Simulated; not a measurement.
# HCrOsSc6, a composed functional: a self-consistent calculation at fixed positions

Program: an electronic-structure code (development build), plane waves with its own PAW datasets. The cell is a crystal's, with a point defect. It was generated, and needn't be a real material.

## Input

Lengths are in Å, energies in eV and positions fractional. Keys for the starting density, mixing and convergence are left out.

```yaml
crystal:
  lattice:
    - [6.945811, -0.025136, -0.062964]
    - [-3.494674, 6.452556, 0.203241]
    - [-0.031899, 0.100478, 3.626885]
  atoms:
    - { symbol: H, position: [0.319555, 0.630141, 0.025474] }
    - { symbol: Cr, position: [0.650334, 0.332895, 0.924667] }
    - { symbol: Os, position: [0.998561, 0.962851, 0.519974] }
    - { symbol: Sc, position: [0.600894, 0.98466, 0.503371] }
    - { symbol: Sc, position: [0.446089, 0.401088, 0.447996] }
    - { symbol: Sc, position: [0.969, 0.565077, 0.590101] }
    - { symbol: Sc, position: [0.218229, 0.998791, 0.982451] }
    - { symbol: Sc, position: [0.764548, 0.760499, 0.001712] }
    - { symbol: Sc, position: [0.004416, 0.232956, 0.035187] }
kpoints:
  mp_grid: { grid: [3, 3, 5], shift: [0.5, 0.5, 0.0] }
magnetization:
  spin_polarized: false
scf:
  occupations: { method: fermi_dirac, width: 0.0136 }
  lower_state_search: "off"
hamiltonian:
  pseudopotentials: { kind: paw }
  xc: { exchange: { rpw86: 0.3, slater: 0.7 }, correlation: pbe }
basis:
  ecutwfc: 420
```

## Result

- Free energy: -27061.7414 eV per cell, -3006.8602 eV per atom (its zero depends on the PAW datasets)
- Energy extrapolated to zero smearing: -27061.7379 eV per cell
- Valence electrons: 97
- k-points at the start of the run: 23
- Spin: not polarised

Electrons near each atom are the smooth valence density's integral over a sphere (radii in Å: H 0.66, Cr 1.40, Os 1.40, Sc 1.40). The spheres may overlap, only waves up to 11 Å⁻¹ are summed, and the values aren't ionic charges.

| Atom | Electrons |
|---|---|
| H 1 | 0.49 |
| Cr 2 | 13.57 |
| Os 3 | 15.55 |
| Sc 4 | 9.52 |
| Sc 5 | 9.76 |
| Sc 6 | 9.74 |
| Sc 7 | 10.43 |
| Sc 8 | 10.22 |
| Sc 9 | 9.81 |

Long-wave Fourier components of the smooth valence density, as its integral over the cell times exp(-iG·r), in electrons:

| h k l | d, Å | Re | Im |
|---|---|---|---|
| 0 1 0 | 6.433 | 10.9 | -7.94 |
| 1 -1 0 | 6.127 | 14.9 | -15.8 |
| 1 0 0 | 6.095 | 11.1 | 13.8 |
| 1 -2 0 | 3.659 | 9.91 | 0.54 |
| 1 1 0 | 3.639 | 7.40 | 1.94 |
| 0 0 1 | 3.623 | 0.83 | 6.96 |
| 2 -1 0 | 3.472 | 5.84 | -1.31 |
| 0 1 1 | 3.232 | -3.08 | -10.1 |
| 0 2 0 | 3.216 | 10.6 | 14.4 |
| 1 -1 -1 | 3.176 | -8.82 | 0.88 |
| 1 0 1 | 3.128 | -5.31 | 6.02 |
| 1 0 -1 | 3.100 | 3.59 | 0.72 |
| 0 1 -1 | 3.086 | -2.27 | -6.26 |
| 2 -2 0 | 3.064 | 4.24 | -2.33 |

This state isn't known to be the ground state.
